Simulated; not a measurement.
# B2Pd6Na2, PBE: a self-consistent calculation at fixed positions

Program: an electronic-structure code (development build), plane waves with its own PAW datasets. The cell is a known structure type with other elements put in, then strained and with its atoms displaced. It was generated, and needn't be a real material.

## Input

Lengths are in Å, energies in eV and positions fractional. Keys for the starting density, mixing and convergence are left out.

```yaml
crystal:
  lattice:
    - [2.684884, 4.675781, -0.074576]
    - [-2.629811, 4.643985, 0.159399]
    - [-0.232161, 0.048593, 5.48472]
  atoms:
    - { symbol: B, position: [0.332812, 0.375012, 0.500736] }
    - { symbol: B, position: [0.657917, 0.679282, 0.493478] }
    - { symbol: Pd, position: [0.477955, 0.509364, 0.247643] }
    - { symbol: Pd, position: [0.51452, 0.001723, 0.253911] }
    - { symbol: Pd, position: [0.026589, 0.499087, 0.243125] }
    - { symbol: Pd, position: [0.042, 0.480406, 0.77958] }
    - { symbol: Pd, position: [0.559918, 0.976001, 0.774813] }
    - { symbol: Pd, position: [0.511782, 0.468932, 0.75194] }
    - { symbol: Na, position: [0.990402, 0.993058, 0.013986] }
    - { symbol: Na, position: [0.019148, 0.982469, 0.509808] }
kpoints:
  mp_grid: { grid: [4, 4, 4], shift: [0.5, 0.5, 0.0] }
magnetization:
  spin_polarized: false
scf:
  occupations: { method: fermi_dirac }
  lower_state_search: "off"
hamiltonian:
  pseudopotentials: { kind: paw }
  xc: pbe
basis:
  ecutwfc: 420
```

## Result

- Free energy: -45122.5466 eV per cell, -4512.2547 eV per atom (its zero depends on the PAW datasets)
- Energy extrapolated to zero smearing: -45122.5055 eV per cell
- Valence electrons: 132
- k-points at the start of the run: 32
- Spin: not polarised

Electrons near each atom are the smooth valence density's integral over a sphere (radii in Å: B 1.15, Pd 1.40, Na 1.40). The spheres may overlap, only waves up to 11 Å⁻¹ are summed, and the values aren't ionic charges.

| Atom | Electrons |
|---|---|
| B 1 | 3.74 |
| B 2 | 3.22 |
| Pd 3 | 17.81 |
| Pd 4 | 17.72 |
| Pd 5 | 17.74 |
| Pd 6 | 17.61 |
| Pd 7 | 17.58 |
| Pd 8 | 17.80 |
| Na 9 | 8.58 |
| Na 10 | 8.48 |

Long-wave Fourier components of the smooth valence density, as its integral over the cell times exp(-iG·r), in electrons:

| h k l | d, Å | Re | Im |
|---|---|---|---|
| 0 0 1 | 5.468 | 1.32 | -0.70 |
| 1 1 0 | 4.659 | -15.4 | 13.3 |
| 1 0 0 | 4.633 | -16.0 | -1.02 |
| 0 1 0 | 4.581 | -16.4 | -0.22 |
| 0 1 1 | 3.666 | 3.26 | -0.72 |
| 1 0 -1 | 3.656 | 7.97 | 1.04 |
| 1 1 1 | 3.580 | -4.80 | 1.84 |
| 1 1 -1 | 3.514 | -1.16 | 1.13 |
| 1 0 1 | 3.425 | -2.18 | 1.56 |
| 0 1 -1 | 3.375 | -2.38 | -0.83 |
| 0 0 2 | 2.734 | -48.2 | 4.97 |
| 2 1 0 | 2.695 | -6.96 | -3.24 |
| 1 2 0 | 2.665 | -6.09 | -2.55 |
| 1 -1 0 | 2.650 | -4.68 | 10.3 |

This state isn't known to be the ground state.
